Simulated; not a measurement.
# Ca15S16, r2SCAN: a self-consistent calculation at fixed positions

Program: an electronic-structure code (development build), plane waves with its own PAW datasets. The cell is a crystal's, with a point defect. It was generated, and needn't be a real material.

## Input

Lengths are in Å, energies in eV and positions fractional. Keys for the starting density, mixing and convergence are left out.

```yaml
crystal:
  lattice:
    - [-5.63909276, 5.63909276, 5.63909276]
    - [5.63909276, -5.63909276, 5.63909276]
    - [5.63909276, 5.63909276, -5.63909276]
  atoms:
    - { symbol: Ca, position: [0.0, 0.25, 0.75] }
    - { symbol: Ca, position: [0.0, 0.5, 0.5] }
    - { symbol: Ca, position: [0.0, 0.75, 0.25] }
    - { symbol: Ca, position: [0.25, 0.0, 0.75] }
    - { symbol: Ca, position: [0.25, 0.25, 0.5] }
    - { symbol: Ca, position: [0.25, 0.5, 0.25] }
    - { symbol: Ca, position: [0.25, 0.75, 0.0] }
    - { symbol: Ca, position: [0.5, 0.0, 0.5] }
    - { symbol: Ca, position: [0.5, 0.25, 0.25] }
    - { symbol: Ca, position: [0.5, 0.5, 0.0] }
    - { symbol: Ca, position: [0.5, 0.75, 0.75] }
    - { symbol: Ca, position: [0.75, 0.0, 0.25] }
    - { symbol: Ca, position: [0.75, 0.25, 0.0] }
    - { symbol: Ca, position: [0.75, 0.5, 0.75] }
    - { symbol: Ca, position: [0.75, 0.75, 0.5] }
    - { symbol: S, position: [0.5, 0.5, 0.5] }
    - { symbol: S, position: [0.5, 0.75, 0.25] }
    - { symbol: S, position: [0.5, 0.0, 0.0] }
    - { symbol: S, position: [0.5, 0.25, 0.75] }
    - { symbol: S, position: [0.75, 0.5, 0.25] }
    - { symbol: S, position: [0.751246129, 0.751246129, 0.0], spin: 0.3333 }
    - { symbol: S, position: [0.751246129, 0.0, 0.751246129], spin: 0.3333 }
    - { symbol: S, position: [0.75, 0.25, 0.5] }
    - { symbol: S, position: [0.0, 0.5, 0.0] }
    - { symbol: S, position: [0.0, 0.751246129, 0.751246129], spin: 0.3333 }
    - { symbol: S, position: [0.0, 0.0, 0.5] }
    - { symbol: S, position: [0.0, 0.248753871, 0.248753871], spin: 0.3333 }
    - { symbol: S, position: [0.25, 0.5, 0.75] }
    - { symbol: S, position: [0.25, 0.75, 0.5] }
    - { symbol: S, position: [0.248753871, 0.0, 0.248753871], spin: 0.3333 }
    - { symbol: S, position: [0.248753871, 0.248753871, 0.0], spin: 0.3333 }
kpoints:
  mp_grid: { grid: [3, 3, 3], shift: [0.5, 0.5, 0.5] }
magnetization:
  spin_polarized: true
scf:
  occupations: { method: fermi_dirac, width: 0.0374 }
hamiltonian:
  pseudopotentials: { kind: paw }
  xc: r2scan
basis:
  ecutwfc: 500
```

## Result

- Free energy: -41888.4986 eV per cell, -1351.2419 eV per atom (its zero depends on the PAW datasets)
- Energy extrapolated to zero smearing: -41888.4787 eV per cell
- Valence electrons: 246
- k-points at the start of the run: 4
- Spin: collinear

Electrons near each atom are the smooth valence density's integral over a sphere (radii in Å: Ca 1.40, S 1.32). The spheres may overlap, only waves up to 11 Å⁻¹ are summed, and the values aren't ionic charges. The spin moments are the program's own, from other spheres that don't overlap.

| Atom | Electrons | Spin moment, μB |
|---|---|---|
| Ca 1 | 8.46 | 0.00 |
| Ca 2 | 8.47 | 0.00 |
| Ca 3 | 8.46 | 0.00 |
| Ca 4 | 8.46 | 0.00 |
| Ca 5 | 8.46 | 0.00 |
| Ca 6 | 8.46 | 0.00 |
| Ca 7 | 8.46 | 0.00 |
| Ca 8 | 8.47 | 0.00 |
| Ca 9 | 8.46 | 0.00 |
| Ca 10 | 8.47 | 0.00 |
| Ca 11 | 8.46 | 0.00 |
| Ca 12 | 8.46 | 0.00 |
| Ca 13 | 8.46 | 0.00 |
| Ca 14 | 8.46 | 0.00 |
| Ca 15 | 8.46 | 0.00 |
| S 16 | 5.44 | 0.01 |
| S 17 | 5.43 | 0.03 |
| S 18 | 5.44 | 0.01 |
| S 19 | 5.43 | 0.03 |
| S 20 | 5.43 | 0.03 |
| S 21 | 5.33 | 0.17 |
| S 22 | 5.33 | 0.17 |
| S 23 | 5.43 | 0.03 |
| S 24 | 5.44 | 0.01 |
| S 25 | 5.33 | 0.17 |
| S 26 | 5.44 | 0.01 |
| S 27 | 5.33 | 0.17 |
| S 28 | 5.43 | 0.03 |
| S 29 | 5.43 | 0.03 |
| S 30 | 5.33 | 0.17 |
| S 31 | 5.33 | 0.17 |

Long-wave Fourier components of the smooth valence density, as its integral over the cell times exp(-iG·r), in electrons:

| h k l | d, Å | Re | Im |
|---|---|---|---|
| 1 0 -1 | 7.975 | -8.65 | 0.00 |
| 1 -1 0 | 7.975 | -8.65 | 0.00 |
| 0 0 1 | 7.975 | -8.65 | 0.00 |
| 0 1 0 | 7.975 | -8.65 | 0.00 |
| 0 1 -1 | 7.975 | -8.65 | 0.00 |
| 1 0 0 | 7.975 | -8.65 | 0.00 |
| 1 -1 -1 | 5.639 | -8.00 | 0.00 |
| 1 1 -1 | 5.639 | -8.00 | 0.00 |
| 1 -1 1 | 5.639 | -8.00 | 0.00 |
| 2 -1 -1 | 4.604 | -7.21 | 0.00 |
| 1 0 -2 | 4.604 | -7.21 | 0.00 |
| 1 -2 0 | 4.604 | -7.21 | 0.00 |
| 0 1 1 | 4.604 | -7.21 | 0.00 |
| 0 1 -2 | 4.604 | -7.21 | 0.00 |

This state isn't known to be the ground state.
